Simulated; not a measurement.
# InHg, PBE: a self-consistent calculation at fixed positions

Program: an electronic-structure code (development build), plane waves with its own PAW datasets. The cell is a crystal's, with a point defect. It was generated, and needn't be a real material.

## Input

Lengths are in Å, energies in eV and positions fractional. Keys for the starting density, mixing and convergence are left out.

```yaml
crystal:
  lattice:
    - [1.780978, 3.080347, 0.012398]
    - [-1.779069, 3.079245, 0.005599]
    - [0.007646, -2.040541, 4.356642]
  atoms:
    - { symbol: In, position: [0.985134, 0.016401, 0.968131] }
    - { symbol: Hg, position: [0.466813, 0.57917, 0.481686] }
kpoints:
  mp_grid: { grid: [6, 6, 4], shift: [0.5, 0.5, 0.0] }
magnetization:
  spin_polarized: false
scf:
  occupations: { method: fermi_dirac }
  lower_state_search: "off"
hamiltonian:
  pseudopotentials: { kind: paw }
  xc: pbe
basis:
  ecutwfc: 420
```

## Result

- Free energy: -19411.2356 eV per cell, -9705.6178 eV per atom (its zero depends on the PAW datasets)
- Energy extrapolated to zero smearing: -19411.2246 eV per cell
- Valence electrons: 33
- k-points at the start of the run: 72
- Spin: not polarised

Electrons near each atom are the smooth valence density's integral over a sphere (radii in Å: In 1.40, Hg 1.40). The spheres may overlap, only waves up to 11 Å⁻¹ are summed, and the values aren't ionic charges.

| Atom | Electrons |
|---|---|
| In 1 | 11.43 |
| Hg 2 | 18.63 |

Long-wave Fourier components of the smooth valence density, as its integral over the cell times exp(-iG·r), in electrons:

| h k l | d, Å | Re | Im |
|---|---|---|---|
| 0 0 1 | 4.363 | -6.13 | 0.12 |
| 1 0 0 | 3.005 | -4.73 | -1.89 |
| 0 1 0 | 2.999 | -3.48 | 5.20 |
| 1 1 -1 | 2.994 | -4.11 | 3.34 |
| 1 1 0 | 2.793 | 18.3 | -3.41 |
| 0 1 -1 | 2.788 | 16.3 | -8.83 |
| 1 0 -1 | 2.782 | 18.6 | 0.34 |
| 1 0 1 | 2.251 | 14.0 | 4.52 |
| 0 1 1 | 2.243 | 14.0 | -2.88 |
| 1 1 -2 | 2.236 | 13.0 | -6.71 |
| 0 0 2 | 2.181 | 13.4 | 4.07 |
| 1 1 1 | 2.000 | -2.96 | 2.24 |
| 0 1 -2 | 1.995 | -1.62 | 2.83 |
| 1 0 -2 | 1.989 | -3.17 | -1.26 |

This state isn't known to be the ground state.
